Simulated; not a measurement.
# Na2Te, revPBE: a self-consistent calculation at fixed positions

Program: an electronic-structure code (development build), plane waves with its own PAW datasets. The cell is a known structure type with other elements put in, at an estimated volume. It was generated, and needn't be a real material.

## Input

Lengths are in Å, energies in eV and positions fractional. Keys for the starting density, mixing and convergence are left out.

```yaml
crystal:
  lattice:
    - [0.0, 3.482918, 3.482918]
    - [3.482918, 0.0, 3.482918]
    - [3.482918, 3.482918, 0.0]
  atoms:
    - { symbol: Na, position: [0.25, 0.25, 0.25] }
    - { symbol: Na, position: [0.75, 0.75, 0.75] }
    - { symbol: Te, position: [0.0, 0.0, 0.0] }
kpoints:
  mp_grid: { grid: [5, 5, 5], shift: [0.0, 0.0, 0.0] }
magnetization:
  spin_polarized: false
scf:
  occupations: { method: fermi_dirac }
  lower_state_search: "off"
hamiltonian:
  pseudopotentials: { kind: paw }
  xc: revpbe
basis:
  ecutwfc: 420
```

## Result

- Free energy: -9965.6263 eV per cell, -3321.8754 eV per atom (its zero depends on the PAW datasets)
- Energy extrapolated to zero smearing: -9965.6263 eV per cell
- Valence electrons: 34
- k-points at the start of the run: 10
- Spin: not polarised

Electrons near each atom are the smooth valence density's integral over a sphere (radii in Å: Na 1.40, Te 1.40). The spheres may overlap, only waves up to 11 Å⁻¹ are summed, and the values aren't ionic charges.

| Atom | Electrons |
|---|---|
| Na 1 | 8.33 |
| Na 2 | 8.33 |
| Te 3 | 14.27 |

Long-wave Fourier components of the smooth valence density, as its integral over the cell times exp(-iG·r), in electrons:

| h k l | d, Å | Re | Im |
|---|---|---|---|
| 0 0 1 | 4.022 | 11.8 | 0.00 |
| 0 1 0 | 4.022 | 11.8 | 0.00 |
| 1 0 0 | 4.022 | 11.8 | 0.00 |
| 1 1 1 | 4.022 | 11.8 | 0.00 |
| 0 1 1 | 3.483 | -3.39 | 0.00 |
| 1 0 1 | 3.483 | -3.39 | 0.00 |
| 1 1 0 | 3.483 | -3.39 | 0.00 |
| 1 2 1 | 2.463 | 19.8 | 0.00 |
| 2 1 1 | 2.463 | 19.8 | 0.00 |
| 0 1 -1 | 2.463 | 19.8 | 0.00 |
| 1 0 -1 | 2.463 | 19.8 | 0.00 |
| 1 1 2 | 2.463 | 19.8 | 0.00 |
| 1 -1 0 | 2.463 | 19.8 | 0.00 |
| 1 2 2 | 2.100 | 6.28 | 0.00 |

This state isn't known to be the ground state.
